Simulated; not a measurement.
# Fe2Cr4O8, a composed functional: a self-consistent calculation at fixed positions

Program: an electronic-structure code (development build), plane waves with its own PAW datasets. The cell matches entry 9017077 of the Crystallography Open Database, at 1.011 times its volume per atom.

## Input

Lengths are in Å, energies in eV and positions fractional. Keys for the starting density, mixing and convergence are left out.

```yaml
crystal:
  lattice:
    - [1.44727614, 4.77703886, 0.0]
    - [1.44727614, -4.77703886, 0.0]
    - [0.0, 0.0, -9.78739283]
  atoms:
    - { symbol: Fe, position: [0.1128, 0.8872, 0.75] }
    - { symbol: Fe, position: [0.8872, 0.1128, 0.25] }
    - { symbol: Cr, position: [0.3686, 0.6314, 0.9286] }
    - { symbol: Cr, position: [0.6314, 0.3686, 0.4286] }
    - { symbol: Cr, position: [0.6314, 0.3686, 0.0714] }
    - { symbol: Cr, position: [0.3686, 0.6314, 0.5714] }
    - { symbol: O, position: [0.0, 0.0, 0.0] }
    - { symbol: O, position: [0.0, 0.0, 0.5] }
    - { symbol: O, position: [0.4656, 0.5344, 0.75] }
    - { symbol: O, position: [0.5344, 0.4656, 0.25] }
    - { symbol: O, position: [0.264, 0.736, 0.3891] }
    - { symbol: O, position: [0.736, 0.264, 0.8891] }
    - { symbol: O, position: [0.736, 0.264, 0.6109] }
    - { symbol: O, position: [0.264, 0.736, 0.1109] }
kpoints:
  mp_grid: { grid: [6, 6, 2], shift: [0.5, 0.5, 0.0] }
magnetization:
  spin_polarized: false
scf:
  occupations: { method: fermi_dirac, width: 0.1464 }
  lower_state_search: "off"
hamiltonian:
  pseudopotentials: { kind: paw }
  xc: { exchange: { b88: 0.58, rpbe: 0.42 }, correlation: lda }
basis:
  ecutwfc: 420
```

## Result

- Free energy: -27273.3406 eV per cell, -1948.0958 eV per atom (its zero depends on the PAW datasets)
- Energy extrapolated to zero smearing: -27272.2734 eV per cell
- Valence electrons: 136
- k-points at the start of the run: 24
- Spin: not polarised

Electrons near each atom are the smooth valence density's integral over a sphere (radii in Å: Fe 1.40, Cr 1.40, O 0.95). The spheres may overlap, only waves up to 11 Å⁻¹ are summed, and the values aren't ionic charges.

| Atom | Electrons |
|---|---|
| Fe 1 | 15.47 |
| Fe 2 | 15.47 |
| Cr 3 | 14.06 |
| Cr 4 | 14.06 |
| Cr 5 | 14.06 |
| Cr 6 | 14.06 |
| O 7 | 5.75 |
| O 8 | 5.75 |
| O 9 | 5.74 |
| O 10 | 5.74 |
| O 11 | 5.75 |
| O 12 | 5.75 |
| O 13 | 5.75 |
| O 14 | 5.75 |

Long-wave Fourier components of the smooth valence density, as the integral over the cell of the density times exp(-iG·r), in electrons:

| h k l | d, Å | Re | Im |
|---|---|---|---|
| 0 0 2 | 4.894 | 5.34 | 0.00 |
| 1 -1 0 | 4.777 | -0.18 | 0.00 |
| 1 -1 1 | 4.293 | 4.90 | 0.00 |
| 1 -1 -1 | 4.293 | -4.90 | 0.00 |
| 1 -1 2 | 3.418 | -8.22 | 0.00 |
| 1 -1 -2 | 3.418 | -8.22 | 0.00 |
| 0 1 0 | 2.770 | -8.67 | 0.00 |
| 1 0 0 | 2.770 | -8.67 | 0.00 |
| 1 -1 3 | 2.694 | -48.8 | 0.00 |
| 1 -1 -3 | 2.694 | 48.8 | 0.00 |
| 0 1 1 | 2.666 | -16.1 | 0.00 |
| 0 1 -1 | 2.666 | 16.1 | 0.00 |
| 1 0 1 | 2.666 | 16.1 | 0.00 |
| 1 0 -1 | 2.666 | -16.1 | 0.00 |

This state isn't known to be the ground state. Spin polarisation was switched off, and a magnetic state may lie much lower.
